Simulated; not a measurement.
# NiF3, PBE +U: a self-consistent calculation at fixed positions

Program: an electronic-structure code (development build), plane waves with its own PAW datasets. The cell is a known structure type with other elements put in, at an estimated volume. It was generated, and needn't be a real material.

## Input

Lengths are in Å, energies in eV and positions fractional. Keys for the starting density, mixing and convergence are left out.

```yaml
crystal:
  lattice:
    - [3.73986681, 0.0, 0.0]
    - [0.0, 3.73986681, 0.0]
    - [0.0, 0.0, 3.73986681]
  atoms:
    - { symbol: Ni, position: [0.0, 0.0, 0.0], spin: 3.0 }
    - { symbol: F, position: [0.5, 0.0, 0.0] }
    - { symbol: F, position: [0.0, 0.5, 0.0] }
    - { symbol: F, position: [0.0, 0.0, 0.5] }
kpoints:
  mp_grid: { grid: [5, 5, 5], shift: [0.5, 0.5, 0.5] }
magnetization:
  spin_polarized: true
scf:
  occupations: { method: fermi_dirac, width: 0.0246 }
hamiltonian:
  pseudopotentials: { kind: paw }
  xc: pbe
  hubbard:
    projectors: all-electron-ortho-atomic
    sites: [{ species: Ni, l: d, u_eff: 2.62 }]
basis:
  ecutwfc: 420
```

## Result

- Free energy: -8261.4898 eV per cell, -2065.3725 eV per atom (its zero depends on the PAW datasets)
- Energy extrapolated to zero smearing: -8261.4886 eV per cell
- Valence electrons: 39
- k-points at the start of the run: 10
- Spin: collinear
- Total spin moment of the cell: about 1.0 μB

Electrons near each atom are the smooth valence density's integral over a sphere (radii in Å: Ni 1.38, F 0.96). The spheres may overlap, only waves up to 11 Å⁻¹ are summed, and the values aren't ionic charges. The spin moments are the program's own, from other spheres that don't overlap.

| Atom | Electrons | Spin moment, μB |
|---|---|---|
| Ni 1 | 18.49 | 1.07 |
| F 2 | 6.71 | -0.04 |
| F 3 | 6.71 | -0.04 |
| F 4 | 6.71 | -0.04 |

Eigenvalues of the Hubbard occupation matrices (spin up; spin down):

- Ni 1 3d: 0.78 0.78 1.00 1.00 1.00; 0.22 0.22 1.00 1.00 1.00

Long-wave Fourier components of the smooth valence density, as the integral over the cell of the density times exp(-iG·r), in electrons:

| h k l | d, Å | Re | Im |
|---|---|---|---|
| 0 0 1 | 3.740 | 20.4 | 0.00 |
| 0 1 0 | 3.740 | 20.4 | 0.00 |
| 1 0 0 | 3.740 | 20.4 | 0.00 |
| 0 1 1 | 2.644 | 7.39 | 0.00 |
| 0 1 -1 | 2.644 | 7.39 | 0.00 |
| 1 0 1 | 2.644 | 7.39 | 0.00 |
| 1 0 -1 | 2.644 | 7.39 | 0.00 |
| 1 1 0 | 2.644 | 7.39 | 0.00 |
| 1 -1 0 | 2.644 | 7.39 | 0.00 |
| 1 1 1 | 2.159 | -1.81 | 0.00 |
| 1 1 -1 | 2.159 | -1.81 | 0.00 |
| 1 -1 1 | 2.159 | -1.81 | 0.00 |
| 1 -1 -1 | 2.159 | -1.81 | 0.00 |
| 0 0 2 | 1.870 | 20.9 | 0.00 |

This state isn't known to be the ground state.
